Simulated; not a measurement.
# Ca2Ir2O6, PBEsol: a self-consistent calculation at fixed positions

Program: an electronic-structure code (development build), plane waves with its own PAW datasets. The cell is strained, with displaced atoms. It was generated, and needn't be a real material.

## Input

Lengths are in Å, energies in eV and positions fractional. Keys for the starting density, mixing and convergence are left out.

```yaml
crystal:
  lattice:
    - [3.232996, -0.010221, -0.035879]
    - [1.6326, -5.119651, -0.080412]
    - [0.083498, -0.092284, -7.407378]
  atoms:
    - { symbol: Ca, position: [0.250203, 0.490384, 0.736381] }
    - { symbol: Ca, position: [0.73386, 0.48594, 0.254604] }
    - { symbol: Ir, position: [0.005643, 0.999987, 0.006171] }
    - { symbol: Ir, position: [0.017219, 0.974932, 0.517755] }
    - { symbol: O, position: [0.906231, 0.165534, 0.73721] }
    - { symbol: O, position: [0.051021, 0.83654, 0.260155] }
    - { symbol: O, position: [0.63332, 0.751972, 0.949033] }
    - { symbol: O, position: [0.37342, 0.244389, 0.454627] }
    - { symbol: O, position: [0.3462, 0.242014, 0.059249] }
    - { symbol: O, position: [0.641073, 0.754285, 0.545023] }
kpoints:
  mp_grid: { grid: [6, 4, 3], shift: [0.5, 0.5, 0.0] }
magnetization:
  spin_polarized: false
scf:
  occupations: { method: methfessel_paxton, width: 0.0399 }
  lower_state_search: "off"
hamiltonian:
  pseudopotentials: { kind: paw }
  xc: pbesol
basis:
  ecutwfc: 420
```

## Result

- Free energy: -30551.6355 eV per cell, -3055.1635 eV per atom (its zero depends on the PAW datasets)
- Energy extrapolated to zero smearing: -30551.6348 eV per cell
- Valence electrons: 90
- k-points at the start of the run: 36
- Spin: not polarised

Electrons near each atom are the smooth valence density's integral over a sphere (radii in Å: Ca 1.40, Ir 1.40, O 0.95). The spheres may overlap, only waves up to 11 Å⁻¹ are summed, and the values aren't ionic charges.

| Atom | Electrons |
|---|---|
| Ca 1 | 8.58 |
| Ca 2 | 8.52 |
| Ir 3 | 16.07 |
| Ir 4 | 16.40 |
| O 5 | 5.70 |
| O 6 | 5.64 |
| O 7 | 5.59 |
| O 8 | 5.60 |
| O 9 | 5.62 |
| O 10 | 5.71 |

Long-wave Fourier components of the smooth valence density, as its integral over the cell times exp(-iG·r), in electrons:

| h k l | d, Å | Re | Im |
|---|---|---|---|
| 0 0 1 | 7.404 | -1.96 | 0.76 |
| 0 1 0 | 5.113 | 18.0 | 0.95 |
| 0 1 1 | 4.257 | 2.70 | -0.96 |
| 0 1 -1 | 4.160 | -1.35 | -2.40 |
| 0 0 2 | 3.702 | 15.9 | -4.75 |
| 1 1 0 | 3.087 | 14.1 | 0.93 |
| 1 0 0 | 3.077 | 15.8 | -0.52 |
| 0 1 2 | 3.034 | 24.8 | 0.23 |
| 0 1 -2 | 2.964 | 27.4 | 4.92 |
| 1 1 1 | 2.879 | -3.48 | -1.79 |
| 1 0 1 | 2.855 | 3.08 | 1.20 |
| 1 0 -1 | 2.828 | -2.92 | -0.40 |
| 1 1 -1 | 2.821 | 2.15 | -2.20 |
| 0 2 0 | 2.557 | 5.97 | 3.67 |

This state isn't known to be the ground state.
